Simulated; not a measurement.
# SnRh2Sc, r2SCAN +U: a self-consistent calculation at fixed positions

Program: an electronic-structure code (development build), plane waves with its own PAW datasets. The cell is a known structure type with other elements put in, then strained and with its atoms displaced. It was generated, and needn't be a real material.

## Input

Lengths are in Å, energies in eV and positions fractional. Keys for the starting density, mixing and convergence are left out.

```yaml
crystal:
  lattice:
    - [0.030694, 3.123023, 3.271606]
    - [3.271105, -0.038699, 3.340999]
    - [3.257771, 3.179082, -0.025365]
  atoms:
    - { symbol: Sn, position: [0.496278, 0.447432, 0.486126] }
    - { symbol: Rh, position: [0.231102, 0.253338, 0.229969] }
    - { symbol: Rh, position: [0.750662, 0.74135, 0.745272] }
    - { symbol: Sc, position: [0.992879, 0.989261, 0.003508] }
kpoints:
  mp_grid: { grid: [5, 5, 5], shift: [0.5, 0.5, 0.0] }
magnetization:
  spin_polarized: false
scf:
  occupations: { method: fermi_dirac }
  lower_state_search: "off"
hamiltonian:
  pseudopotentials: { kind: paw }
  xc: r2scan
  hubbard:
    projectors: all-electron-ortho-atomic
    sites: [{ species: Sc, l: d, u_eff: 4.2 }]
basis:
  ecutwfc: 500
```

## Result

- Free energy: -21010.3977 eV per cell, -5252.5994 eV per atom (its zero depends on the PAW datasets)
- Energy extrapolated to zero smearing: -21010.3551 eV per cell
- Valence electrons: 59
- k-points at the start of the run: 63
- Spin: not polarised

Electrons near each atom are the smooth valence density's integral over a sphere (radii in Å: Sn 1.40, Rh 1.40, Sc 1.40). The spheres may overlap, only waves up to 11 Å⁻¹ are summed, and the values aren't ionic charges.

| Atom | Electrons |
|---|---|
| Sn 1 | 12.45 |
| Rh 2 | 16.37 |
| Rh 3 | 16.36 |
| Sc 4 | 9.53 |

Eigenvalues of the Hubbard occupation matrices (for one spin):

- Sc 4 3d: 0.09 0.09 0.18 0.20 0.20

Long-wave Fourier components of the smooth valence density, as its integral over the cell times exp(-iG·r), in electrons:

| h k l | d, Å | Re | Im |
|---|---|---|---|
| 0 1 0 | 3.792 | -2.75 | -2.66 |
| 0 0 1 | 3.773 | -1.04 | -0.92 |
| 1 1 1 | 3.733 | -3.19 | -3.71 |
| 1 0 0 | 3.687 | -0.72 | 0.19 |
| 1 1 0 | 3.318 | -8.23 | 2.13 |
| 0 1 1 | 3.249 | -8.27 | 1.68 |
| 1 0 1 | 3.169 | -7.20 | -1.94 |
| 1 2 1 | 2.337 | 25.6 | 7.92 |
| 0 1 -1 | 2.326 | 27.3 | 0.93 |
| 1 0 -1 | 2.306 | 27.3 | -0.41 |
| 1 1 2 | 2.275 | 25.5 | 7.03 |
| 1 -1 0 | 2.262 | 26.3 | -1.29 |
| 2 1 1 | 2.259 | 25.4 | 6.60 |
| 1 2 0 | 2.011 | 0.08 | -2.59 |

This state isn't known to be the ground state.
